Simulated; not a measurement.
# Pt4As6I2, PBE: a self-consistent calculation at fixed positions

Program: an electronic-structure code (development build), plane waves with its own PAW datasets. The cell is a slab in vacuum. It was generated, and needn't be a real material.

## Input

Lengths are in Å, energies in eV and positions fractional. Keys for the starting density, mixing and convergence are left out.

```yaml
crystal:
  lattice:
    - [6.366384, 0.0, 0.0]
    - [-0.626955, -6.087167, 0.0]
    - [0.0, 0.0, 17.476403]
  atoms:
    - { symbol: Pt, position: [0.130627, 0.389765, 0.049738] }
    - { symbol: Pt, position: [0.627711, 0.903845, 0.097822] }
    - { symbol: Pt, position: [0.928468, 0.733688, 0.30747] }
    - { symbol: Pt, position: [0.535913, 0.192175, 0.268051] }
    - { symbol: As, position: [0.13383, 0.232679, 0.176911] }
    - { symbol: As, position: [0.962941, 0.111007, 0.365241] }
    - { symbol: As, position: [0.989055, 0.923753, 0.15766] }
    - { symbol: As, position: [0.326407, 0.189774, 0.402527] }
    - { symbol: As, position: [0.158002, 0.826544, 0.046691] }
    - { symbol: As, position: [0.871801, 0.34323, 0.287222] }
    - { symbol: I, position: [0.656897, 0.370316, 0.068461] }
    - { symbol: I, position: [0.470751, 0.773089, 0.284786] }
kpoints:
  mp_grid: { grid: [3, 3, 1], shift: [0.5, 0.0, 0.0] }
magnetization:
  spin_polarized: false
scf:
  occupations: { method: fermi_dirac }
  lower_state_search: "off"
hamiltonian:
  pseudopotentials: { kind: paw }
  xc: pbe
basis:
  ecutwfc: 420
```

## Result

- Free energy: -94247.5230 eV per cell, -7853.9602 eV per atom (its zero depends on the PAW datasets)
- Energy extrapolated to zero smearing: -94247.3845 eV per cell
- Valence electrons: 196
- k-points at the start of the run: 5
- Spin: not polarised

Electrons near each atom are the smooth valence density's integral over a sphere (radii in Å: Pt 1.40, As 1.40, I 1.40). The spheres may overlap, only waves up to 11 Å⁻¹ are summed, and the values aren't ionic charges.

| Atom | Electrons |
|---|---|
| Pt 1 | 16.75 |
| Pt 2 | 16.67 |
| Pt 3 | 16.86 |
| Pt 4 | 16.98 |
| As 5 | 14.41 |
| As 6 | 14.42 |
| As 7 | 14.52 |
| As 8 | 13.74 |
| As 9 | 13.83 |
| As 10 | 14.70 |
| I 11 | 14.91 |
| I 12 | 15.00 |

Long-wave Fourier components of the smooth valence density, as its integral over the cell times exp(-iG·r), in electrons:

| h k l | d, Å | Re | Im |
|---|---|---|---|
| 0 0 1 | 17.476 | 38.1 | -137 |
| 0 0 2 | 8.738 | -25.8 | -14.4 |
| 1 0 0 | 6.333 | 21.7 | 0.56 |
| 0 1 0 | 6.087 | 24.1 | -23.6 |
| 1 0 1 | 5.954 | 15.0 | -15.9 |
| 1 0 -1 | 5.954 | -2.63 | 12.0 |
| 0 0 3 | 5.825 | 42.1 | -28.1 |
| 0 1 1 | 5.748 | -22.2 | -13.5 |
| 0 1 -1 | 5.748 | 9.11 | 29.8 |
| 1 0 2 | 5.128 | -0.36 | -21.4 |
| 1 0 -2 | 5.128 | 0.90 | -17.4 |
| 0 1 2 | 4.995 | -2.89 | -0.52 |
| 0 1 -2 | 4.995 | -18.7 | 0.23 |
| 1 -1 0 | 4.632 | 5.03 | -2.99 |

This state isn't known to be the ground state.
